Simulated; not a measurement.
# Li, r2SCAN: a self-consistent calculation at fixed positions

Program: an electronic-structure code (development build), plane waves with its own PAW datasets. The system is an isolated atom, molecule or cluster in a periodic box.

## Input

Lengths are in Å, energies in eV and positions fractional. Keys for the starting density, mixing and convergence are left out.

```yaml
crystal:
  lattice:
    - [9.000278, 0.0, 0.0]
    - [0.0, 11.764042, 0.0]
    - [0.0, 0.0, 8.281304]
  atoms:
    - { symbol: Li, position: [0.617032, 0.523038, 0.414844] }
kpoints:
  mp_grid: { grid: [1, 1, 1], shift: [0.0, 0.0, 0.0] }
magnetization:
  spin_polarized: false
scf:
  occupations: { method: fermi_dirac, width: 0.0147 }
  lower_state_search: "off"
hamiltonian:
  pseudopotentials: { kind: paw }
  xc: r2scan
basis:
  ecutwfc: 500
```

## Result

- Free energy: -203.2666 eV per cell, -203.2666 eV per atom (its zero depends on the PAW datasets)
- Energy extrapolated to zero smearing: -203.2564 eV per cell
- Valence electrons: 3
- k-points at the start of the run: 1
- Spin: not polarised

Electrons near each atom are the smooth valence density's integral over a sphere (radii in Å: Li 1.40). The spheres may overlap, only waves up to 11 Å⁻¹ are summed, and the values aren't ionic charges.

| Atom | Electrons |
|---|---|
| Li 1 | 2.17 |

Long-wave Fourier components of the smooth valence density, as its integral over the cell times exp(-iG·r), in electrons:

| h k l | d, Å | Re | Im |
|---|---|---|---|
| 0 1 0 | 11.764 | -2.73 | 0.40 |
| 1 0 0 | 9.000 | -1.92 | 1.74 |
| 0 0 1 | 8.281 | -2.16 | -1.28 |
| 1 1 0 | 7.148 | 1.55 | -1.88 |
| 1 -1 0 | 7.148 | 2.03 | -1.36 |
| 0 1 1 | 6.772 | 2.20 | 0.91 |
| 0 1 -1 | 6.772 | 1.85 | -1.50 |
| 1 0 1 | 6.094 | 2.25 | -0.46 |
| 1 0 -1 | 6.094 | 0.68 | -2.19 |
| 0 2 0 | 5.882 | 2.21 | -0.66 |
| 1 1 1 | 5.411 | -2.07 | 0.74 |
| 1 1 -1 | 5.411 | -0.34 | 2.18 |
| 1 -1 1 | 5.411 | -2.20 | 0.12 |
| 1 -1 -1 | 5.411 | -0.95 | 1.99 |

This state isn't known to be the ground state.
